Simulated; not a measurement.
# Dy2As4Cu2, PBE +U: a self-consistent calculation at fixed positions

Program: an electronic-structure code (development build), plane waves with its own PAW datasets. The cell is strained, with displaced atoms. It was generated, and needn't be a real material.

## Input

Lengths are in Å, energies in eV and positions fractional. Keys for the starting density, mixing and convergence are left out.

```yaml
crystal:
  lattice:
    - [3.866079, -0.013868, 0.003624]
    - [-0.013868, 3.788615, -0.043367]
    - [0.009188, -0.109948, 9.511909]
  atoms:
    - { symbol: Dy, position: [0.282955, 0.169148, 0.229619] }
    - { symbol: Dy, position: [0.794359, 0.75042, 0.74357] }
    - { symbol: As, position: [0.790786, 0.270305, 0.991673] }
    - { symbol: As, position: [0.281852, 0.743797, 0.037782] }
    - { symbol: As, position: [0.723949, 0.789236, 0.322757] }
    - { symbol: As, position: [0.298025, 0.270323, 0.65101] }
    - { symbol: Cu, position: [0.778856, 0.243837, 0.500433] }
    - { symbol: Cu, position: [0.27956, 0.749403, 0.510111] }
kpoints:
  mp_grid: { grid: [5, 5, 2], shift: [0.5, 0.5, 0.5] }
magnetization:
  spin_polarized: true
scf:
  occupations: { method: fermi_dirac }
hamiltonian:
  pseudopotentials: { kind: paw }
  xc: pbe
  hubbard: { projectors: atomic, sites: [{ species: Cu, l: d, u_eff: 3.92 }] }
basis:
  ecutwfc: 420
```

## Result

- Free energy: -53888.6679 eV per cell, -6736.0835 eV per atom (its zero depends on the PAW datasets)
- Energy extrapolated to zero smearing: -53888.5057 eV per cell
- Valence electrons: 138
- k-points at the start of the run: 25
- Spin: collinear
- Total spin moment of the cell: about 0.1 μB

Electrons near each atom are the smooth valence density's integral over a sphere (radii in Å: Dy 1.40, As 1.40, Cu 1.40). The spheres may overlap, only waves up to 11 Å⁻¹ are summed, and the values aren't ionic charges. The spin moments are the program's own, from other spheres that don't overlap.

| Atom | Electrons | Spin moment, μB |
|---|---|---|
| Dy 1 | 18.26 | 4.71 |
| Dy 2 | 17.93 | -4.68 |
| As 3 | 14.08 | 0.00 |
| As 4 | 14.24 | 0.01 |
| As 5 | 14.43 | 0.00 |
| As 6 | 14.54 | 0.00 |
| Cu 7 | 18.91 | 0.00 |
| Cu 8 | 18.96 | 0.00 |

Long-wave Fourier components of the smooth valence density, as its integral over the cell times exp(-iG·r), in electrons:

| h k l | d, Å | Re | Im |
|---|---|---|---|
| 0 0 1 | 9.510 | -21.6 | -2.49 |
| 0 0 2 | 4.755 | 13.8 | -14.0 |
| 1 0 0 | 3.866 | -3.79 | -0.08 |
| 0 1 0 | 3.788 | 7.17 | 1.65 |
| 1 0 1 | 3.584 | -7.91 | 5.31 |
| 1 0 -1 | 3.579 | 13.8 | -7.10 |
| 0 1 -1 | 3.547 | 3.33 | 9.70 |
| 0 1 1 | 3.491 | -6.97 | -11.0 |
| 0 0 3 | 3.170 | 5.38 | 2.10 |
| 1 0 2 | 3.002 | -24.7 | 1.32 |
| 1 0 -2 | 2.997 | 28.2 | -5.48 |
| 0 1 -2 | 2.997 | 3.36 | -7.38 |
| 0 1 2 | 2.930 | -19.3 | -4.03 |
| 1 -1 0 | 2.715 | -7.88 | 0.41 |

This state isn't known to be the ground state. An open f shell has many self-consistent states, and a run often ends in a higher one.
